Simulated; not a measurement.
# Ag3Fe3Te6, r2SCAN: a self-consistent calculation at fixed positions

Program: an electronic-structure code (development build), plane waves with its own PAW datasets. The cell is disordered. It was generated, and needn't be a real material.

## Input

Lengths are in Å, energies in eV and positions fractional. Keys for the starting density, mixing and convergence are left out.

```yaml
crystal:
  lattice:
    - [6.34792, -0.875921, -0.724232]
    - [-0.277608, 7.014255, 0.627075]
    - [0.688971, -0.057954, 6.650358]
  atoms:
    - { symbol: Ag, position: [0.207401, 0.135957, 0.044494] }
    - { symbol: Fe, position: [0.499519, 0.476148, 0.9024] }
    - { symbol: Fe, position: [0.258908, 0.985088, 0.675638] }
    - { symbol: Fe, position: [0.89341, 0.380512, 0.121361] }
    - { symbol: Te, position: [0.634607, 0.98913, 0.918142] }
    - { symbol: Te, position: [0.946596, 0.052391, 0.390543] }
    - { symbol: Te, position: [0.508616, 0.011183, 0.333045] }
    - { symbol: Te, position: [0.670201, 0.666052, 0.254496] }
    - { symbol: Te, position: [0.954361, 0.303842, 0.713678] }
    - { symbol: Te, position: [0.331503, 0.351683, 0.411077] }
    - { symbol: Ag, position: [0.846965, 0.725184, 0.693803] }
    - { symbol: Ag, position: [0.130112, 0.698275, 0.340643] }
kpoints:
  mp_grid: { grid: [3, 3, 3], shift: [0.5, 0.5, 0.5] }
magnetization:
  spin_polarized: false
scf:
  occupations: { method: fermi_dirac, width: 0.0944 }
  lower_state_search: "off"
hamiltonian:
  pseudopotentials: { kind: paw }
  xc: r2scan
basis:
  ecutwfc: 500
```

## Result

- Free energy: -78223.2412 eV per cell, -6518.6034 eV per atom (its zero depends on the PAW datasets)
- Energy extrapolated to zero smearing: -78222.9596 eV per cell
- Valence electrons: 201
- k-points at the start of the run: 14
- Spin: not polarised

Electrons near each atom are the smooth valence density's integral over a sphere (radii in Å: Ag 1.40, Fe 1.40, Te 1.40). The spheres may overlap, only waves up to 11 Å⁻¹ are summed, and the values aren't ionic charges.

| Atom | Electrons |
|---|---|
| Ag 1 | 18.05 |
| Fe 2 | 14.95 |
| Fe 3 | 15.21 |
| Fe 4 | 15.13 |
| Te 5 | 14.03 |
| Te 6 | 14.20 |
| Te 7 | 14.17 |
| Te 8 | 14.11 |
| Te 9 | 14.03 |
| Te 10 | 14.07 |
| Ag 11 | 17.96 |
| Ag 12 | 17.97 |

Long-wave Fourier components of the smooth valence density, as the integral over the cell of the density times exp(-iG·r), in electrons:

| h k l | d, Å | Re | Im |
|---|---|---|---|
| 0 1 0 | 6.908 | 13.8 | -7.45 |
| 0 0 1 | 6.667 | -3.64 | -13.5 |
| 1 0 0 | 6.339 | 12.0 | -0.85 |
| 1 -1 0 | 5.167 | 16.9 | -10.2 |
| 0 1 1 | 4.989 | -6.53 | -14.6 |
| 0 1 -1 | 4.626 | -9.35 | -23.4 |
| 1 0 1 | 4.605 | -23.0 | 14.3 |
| 1 0 -1 | 4.582 | -7.71 | 9.78 |
| 1 1 0 | 4.294 | -23.5 | -18.5 |
| 1 -1 -1 | 4.192 | -4.71 | -4.09 |
| 1 -1 1 | 3.984 | 9.99 | 14.0 |
| 1 1 1 | 3.695 | 3.08 | -22.7 |
| 1 1 -1 | 3.530 | -10.7 | -20.8 |
| 0 2 0 | 3.454 | 11.2 | -7.18 |

This state isn't known to be the ground state. Spin polarisation was switched off, and a magnetic state may lie much lower.
